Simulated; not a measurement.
# SbBa2O6Se, PBEsol: a self-consistent calculation at fixed positions

Program: an electronic-structure code (development build), plane waves with its own PAW datasets. The cell is a known structure type with other elements put in, then strained and with its atoms displaced. It was generated, and needn't be a real material.

## Input

Lengths are in Å, energies in eV and positions fractional. Keys for the starting density, mixing and convergence are left out.

```yaml
crystal:
  lattice:
    - [-0.017482, 4.206107, 4.207538]
    - [4.197054, -0.017245, 4.2073]
    - [4.208768, 4.217583, -0.028959]
  atoms:
    - { symbol: Sb, position: [0.000413, 0.027864, 0.976125] }
    - { symbol: Ba, position: [0.288951, 0.21561, 0.266732] }
    - { symbol: Ba, position: [0.7138, 0.809822, 0.752155] }
    - { symbol: O, position: [0.764432, 0.20313, 0.225474] }
    - { symbol: O, position: [0.211626, 0.721145, 0.281077] }
    - { symbol: O, position: [0.215317, 0.754338, 0.770519] }
    - { symbol: O, position: [0.751298, 0.215839, 0.811743] }
    - { symbol: O, position: [0.274999, 0.207263, 0.74534] }
    - { symbol: O, position: [0.679592, 0.781285, 0.242917] }
    - { symbol: Se, position: [0.539616, 0.479834, 0.453706] }
kpoints:
  mp_grid: { grid: [4, 4, 4], shift: [0.5, 0.5, 0.0] }
magnetization:
  spin_polarized: false
scf:
  occupations: { method: fermi_dirac }
  lower_state_search: "off"
hamiltonian:
  pseudopotentials: { kind: paw }
  xc: pbesol
basis:
  ecutwfc: 420
```

## Result

- Free energy: -26923.2262 eV per cell, -2692.3226 eV per atom (its zero depends on the PAW datasets)
- Energy extrapolated to zero smearing: -26923.1901 eV per cell
- Valence electrons: 87
- k-points at the start of the run: 32
- Spin: not polarised

Electrons near each atom are the smooth valence density's integral over a sphere (radii in Å: Sb 1.40, Ba 1.40, O 0.95, Se 1.40). The spheres may overlap, only waves up to 11 Å⁻¹ are summed, and the values aren't ionic charges.

| Atom | Electrons |
|---|---|
| Sb 1 | 14.43 |
| Ba 2 | 7.41 |
| Ba 3 | 7.40 |
| O 4 | 5.77 |
| O 5 | 5.53 |
| O 6 | 5.57 |
| O 7 | 5.80 |
| O 8 | 5.70 |
| O 9 | 5.61 |
| Se 10 | 14.91 |

Long-wave Fourier components of the smooth valence density, as its integral over the cell times exp(-iG·r), in electrons:

| h k l | d, Å | Re | Im |
|---|---|---|---|
| 0 0 1 | 4.891 | 0.84 | -2.15 |
| 1 0 0 | 4.873 | -4.38 | 2.92 |
| 0 1 0 | 4.872 | 6.41 | -3.58 |
| 1 1 1 | 4.846 | 1.36 | -2.22 |
| 1 1 0 | 4.222 | 22.2 | 1.03 |
| 1 0 1 | 4.220 | 22.9 | 7.21 |
| 0 1 1 | 4.212 | 22.5 | 4.66 |
| 0 1 -1 | 2.995 | 17.5 | -7.75 |
| 1 0 -1 | 2.992 | 15.5 | -4.23 |
| 1 -1 0 | 2.983 | 14.5 | 0.09 |
| 1 1 2 | 2.979 | 16.7 | 6.96 |
| 2 1 1 | 2.975 | 18.2 | -3.84 |
| 1 2 1 | 2.971 | 16.9 | -3.29 |
| 1 1 -1 | 2.554 | 0.45 | 1.58 |

This state isn't known to be the ground state.
